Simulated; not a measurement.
# SbBeCa3, r2SCAN: a self-consistent calculation at fixed positions

Program: an electronic-structure code (development build), plane waves with its own PAW datasets. The cell is a slab in vacuum. It was generated, and needn't be a real material.

## Input

Lengths are in Å, energies in eV and positions fractional. Keys for the starting density, mixing and convergence are left out.

```yaml
crystal:
  lattice:
    - [4.803197, 0.0, 0.0]
    - [-0.027566, 10.687442, 0.0]
    - [0.0, 0.0, 11.947285]
  atoms:
    - { symbol: Sb, position: [0.505932, 0.798023, 0.141755] }
    - { symbol: Be, position: [0.990646, 0.098016, 0.045896] }
    - { symbol: Ca, position: [0.014518, 0.786496, 0.134621] }
    - { symbol: Ca, position: [0.490256, 0.30399, 0.133368] }
    - { symbol: Ca, position: [0.485962, 0.582305, 0.033742] }
kpoints:
  mp_grid: { grid: [4, 2, 1], shift: [0.5, 0.5, 0.0] }
magnetization:
  spin_polarized: false
scf:
  occupations: { method: fermi_dirac }
  lower_state_search: "off"
hamiltonian:
  pseudopotentials: { kind: paw }
  xc: r2scan
basis:
  ecutwfc: 500
```

## Result

- Free energy: -12049.2482 eV per cell, -2409.8496 eV per atom (its zero depends on the PAW datasets)
- Energy extrapolated to zero smearing: -12049.1650 eV per cell
- Valence electrons: 47
- k-points at the start of the run: 4
- Spin: not polarised

Electrons near each atom are the smooth valence density's integral over a sphere (radii in Å: Sb 1.40, Be 1.31, Ca 1.40). The spheres may overlap, only waves up to 11 Å⁻¹ are summed, and the values aren't ionic charges.

| Atom | Electrons |
|---|---|
| Sb 1 | 13.60 |
| Be 2 | 1.09 |
| Ca 3 | 8.91 |
| Ca 4 | 8.25 |
| Ca 5 | 8.51 |

Long-wave Fourier components of the smooth valence density, as its integral over the cell times exp(-iG·r), in electrons:

| h k l | d, Å | Re | Im |
|---|---|---|---|
| 0 0 1 | 11.947 | 32.8 | -28.0 |
| 0 1 0 | 10.687 | -3.23 | 17.7 |
| 0 1 1 | 7.965 | 7.19 | 10.6 |
| 0 1 -1 | 7.965 | -15.7 | 13.0 |
| 0 0 2 | 5.974 | 4.23 | -33.5 |
| 0 2 0 | 5.344 | -19.0 | 7.64 |
| 0 1 2 | 5.214 | 7.16 | -0.25 |
| 0 1 -2 | 5.214 | -19.3 | 0.59 |
| 0 2 1 | 4.878 | -1.10 | 18.6 |
| 0 2 -1 | 4.878 | -20.1 | -13.7 |
| 1 0 0 | 4.803 | -18.3 | -1.25 |
| 1 0 1 | 4.457 | -13.9 | 9.29 |
| 1 0 -1 | 4.457 | -12.8 | -11.3 |
| 1 -1 0 | 4.385 | 7.05 | 2.59 |

This state isn't known to be the ground state.
